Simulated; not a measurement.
# Zn2Si2Tm, a composed functional +U: a self-consistent calculation at fixed positions

Program: an electronic-structure code (development build), plane waves with its own PAW datasets. The cell is a known structure type with other elements put in, at an estimated volume. It was generated, and needn't be a real material.

## Input

Lengths are in Å, energies in eV and positions fractional. Keys for the starting density, mixing and convergence are left out.

```yaml
crystal:
  lattice:
    - [1.977688, 3.425453, 0.0]
    - [-1.977688, 3.425453, 0.0]
    - [0.0, 0.0, 6.610917]
  atoms:
    - { symbol: Zn, position: [0.3333, 0.3334, 0.634] }
    - { symbol: Zn, position: [0.6667, 0.6666, 0.366] }
    - { symbol: Si, position: [0.3333, 0.3334, 0.2589] }
    - { symbol: Si, position: [0.6667, 0.6666, 0.7411] }
    - { symbol: Tm, position: [0.0, 0.0, 0.0] }
kpoints:
  mp_grid: { grid: [5, 5, 3], shift: [0.0, 0.0, 0.5] }
magnetization:
  spin_polarized: false
scf:
  occupations: { method: fermi_dirac }
hamiltonian:
  pseudopotentials: { kind: paw }
  xc: { exchange: r2scan, correlation: pbe }
  hubbard:
    projectors: all-electron-ortho-atomic
    sites: [{ species: Tm, l: f, u_eff: 3.28 }]
basis:
  ecutwfc: 500
```

## Result

- Free energy: -20848.1788 eV per cell, -4169.6358 eV per atom (its zero depends on the PAW datasets)
- Energy extrapolated to zero smearing: -20848.1088 eV per cell
- Valence electrons: 55
- k-points at the start of the run: 24
- Spin: not polarised

Electrons near each atom are the smooth valence density's integral over a sphere (radii in Å: Zn 1.40, Si 1.40, Tm 1.40). The spheres may overlap, only waves up to 11 Å⁻¹ are summed, and the values aren't ionic charges.

| Atom | Electrons |
|---|---|
| Zn 1 | 11.57 |
| Zn 2 | 11.57 |
| Si 3 | 3.58 |
| Si 4 | 3.58 |
| Tm 5 | 20.86 |

Eigenvalues of the Hubbard occupation matrices (for one spin):

- Tm 5 4f: 0.24 0.99 1.00 1.00 1.00 1.00 1.00

Long-wave Fourier components of the smooth valence density, as its integral over the cell times exp(-iG·r), in electrons:

| h k l | d, Å | Re | Im |
|---|---|---|---|
| 0 0 1 | 6.611 | 5.85 | 0.00 |
| 0 1 0 | 3.425 | 6.25 | 0.00 |
| 1 0 0 | 3.425 | 6.27 | 0.00 |
| 1 1 0 | 3.425 | 6.27 | 0.00 |
| 0 0 2 | 3.305 | 11.7 | 0.00 |
| 0 1 1 | 3.041 | 30.5 | 0.00 |
| 0 1 -1 | 3.041 | 12.5 | 0.00 |
| 1 0 1 | 3.041 | 30.5 | 0.00 |
| 1 0 -1 | 3.041 | 12.5 | 0.00 |
| 1 1 1 | 3.041 | 12.5 | 0.00 |
| 1 1 -1 | 3.041 | 30.5 | 0.00 |
| 0 1 2 | 2.379 | 2.24 | 0.00 |
| 0 1 -2 | 2.379 | 27.2 | 0.00 |
| 1 0 2 | 2.379 | 2.22 | 0.00 |

This state isn't known to be the ground state.
